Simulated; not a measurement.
# PdRb2Cl6, BLYP: a self-consistent calculation at fixed positions

Program: an electronic-structure code (development build), plane waves with its own PAW datasets. The cell is strained, with displaced atoms. It was generated, and needn't be a real material.

## Input

Lengths are in Å, energies in eV and positions fractional. Keys for the starting density, mixing and convergence are left out.

```yaml
crystal:
  lattice:
    - [-0.053491, 5.076288, 5.20697]
    - [4.860122, 0.02101, 5.132469]
    - [4.853552, 4.995217, 0.027579]
  atoms:
    - { symbol: Pd, position: [0.985735, 0.003315, 0.014773] }
    - { symbol: Rb, position: [0.240159, 0.27034, 0.266703] }
    - { symbol: Rb, position: [0.794276, 0.737528, 0.727469] }
    - { symbol: Cl, position: [0.746881, 0.267369, 0.253098] }
    - { symbol: Cl, position: [0.275046, 0.760355, 0.200683] }
    - { symbol: Cl, position: [0.17663, 0.761853, 0.768501] }
    - { symbol: Cl, position: [0.752751, 0.219808, 0.794638] }
    - { symbol: Cl, position: [0.275664, 0.195106, 0.808189] }
    - { symbol: Cl, position: [0.767417, 0.758428, 0.215617] }
kpoints:
  mp_grid: { grid: [3, 3, 3], shift: [0.5, 0.5, 0.0] }
magnetization:
  spin_polarized: false
scf:
  occupations: { method: fermi_dirac, width: 0.0728 }
  lower_state_search: "off"
hamiltonian:
  pseudopotentials: { kind: paw }
  xc: blyp
basis:
  ecutwfc: 420
```

## Result

- Free energy: -20064.3781 eV per cell, -2229.3753 eV per atom (its zero depends on the PAW datasets)
- Energy extrapolated to zero smearing: -20064.3767 eV per cell
- Valence electrons: 78
- k-points at the start of the run: 14
- Spin: not polarised

Electrons near each atom are the smooth valence density's integral over a sphere (radii in Å: Pd 1.40, Rb 1.40, Cl 1.28). The spheres may overlap, only waves up to 11 Å⁻¹ are summed, and the values aren't ionic charges.

| Atom | Electrons |
|---|---|
| Pd 1 | 17.23 |
| Rb 2 | 7.44 |
| Rb 3 | 7.45 |
| Cl 4 | 6.14 |
| Cl 5 | 6.16 |
| Cl 6 | 6.16 |
| Cl 7 | 6.22 |
| Cl 8 | 6.13 |
| Cl 9 | 6.16 |

Long-wave Fourier components of the smooth valence density, as the integral over the cell of the density times exp(-iG·r), in electrons:

| h k l | d, Å | Re | Im |
|---|---|---|---|
| 1 0 0 | 5.874 | 19.4 | 1.84 |
| 1 1 1 | 5.789 | 14.0 | -0.61 |
| 0 1 0 | 5.762 | 17.7 | 0.16 |
| 0 0 1 | 5.750 | 21.1 | -1.71 |
| 1 1 0 | 5.155 | 12.7 | 4.00 |
| 1 0 1 | 5.024 | 12.2 | 1.57 |
| 0 1 1 | 4.883 | 12.9 | 1.70 |
| 2 1 1 | 3.635 | 13.1 | 3.72 |
| 0 1 -1 | 3.563 | 16.1 | -1.75 |
| 1 0 -1 | 3.562 | 13.9 | -1.70 |
| 1 2 1 | 3.529 | 14.1 | -2.11 |
| 1 -1 0 | 3.523 | 13.8 | -3.10 |
| 1 1 2 | 3.481 | 13.7 | -3.62 |
| 2 1 0 | 3.114 | 9.68 | 3.95 |

This state isn't known to be the ground state.
